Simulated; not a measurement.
# Ni2Te2, a composed functional: a self-consistent calculation at fixed positions

Program: an electronic-structure code (development build), plane waves with its own PAW datasets. The cell is a known structure type with other elements put in, then strained and with its atoms displaced. It was generated, and needn't be a real material.

## Input

Lengths are in Å, energies in eV and positions fractional. Keys for the starting density, mixing and convergence are left out.

```yaml
crystal:
  lattice:
    - [3.066578, -0.061594, -0.069696]
    - [-0.079873, 3.814731, 0.00156]
    - [-0.154231, 0.002662, 6.506674]
  atoms:
    - { symbol: Ni, position: [0.101116, 0.517076, 0.472105] }
    - { symbol: Ni, position: [0.557435, 0.007726, 0.564359] }
    - { symbol: Te, position: [0.010577, 0.924941, 0.232776] }
    - { symbol: Te, position: [0.535926, 0.538352, 0.826323] }
kpoints:
  mp_grid: { grid: [6, 5, 3], shift: [0.0, 0.0, 0.0] }
magnetization:
  spin_polarized: false
scf:
  occupations: { method: tetrahedron }
  lower_state_search: "off"
hamiltonian:
  pseudopotentials: { kind: paw }
  xc: { exchange: slater, correlation: lyp }
basis:
  ecutwfc: 420
```

## Result

- Free energy: -25014.1369 eV per cell, -6253.5342 eV per atom (its zero depends on the PAW datasets)
- Valence electrons: 68
- k-points at the start of the run: 46
- Spin: not polarised

Electrons near each atom are the smooth valence density's integral over a sphere (radii in Å: Ni 1.38, Te 1.40). The spheres may overlap, only waves up to 11 Å⁻¹ are summed, and the values aren't ionic charges.

| Atom | Electrons |
|---|---|
| Ni 1 | 18.05 |
| Ni 2 | 17.87 |
| Te 3 | 14.26 |
| Te 4 | 14.13 |

Long-wave Fourier components of the smooth valence density, as its integral over the cell times exp(-iG·r), in electrons:

| h k l | d, Å | Re | Im |
|---|---|---|---|
| 0 0 1 | 6.502 | -24.1 | 2.20 |
| 0 1 0 | 3.812 | -0.83 | 8.61 |
| 0 1 -1 | 3.289 | -5.60 | 10.2 |
| 0 1 1 | 3.288 | 0.28 | -8.79 |
| 0 0 2 | 3.251 | 7.52 | 0.69 |
| 1 0 0 | 3.062 | -1.56 | -1.82 |
| 1 0 -1 | 2.821 | 3.40 | 27.4 |
| 1 0 1 | 2.722 | -7.44 | -18.3 |
| 0 1 -2 | 2.474 | -3.74 | 17.0 |
| 0 1 2 | 2.473 | -7.05 | -24.3 |
| 1 -1 0 | 2.437 | -7.77 | 5.99 |
| 1 1 0 | 2.341 | -6.21 | 12.3 |
| 1 -1 -1 | 2.309 | 28.3 | -7.04 |
| 1 0 -2 | 2.282 | -5.58 | -7.96 |

This state isn't known to be the ground state.
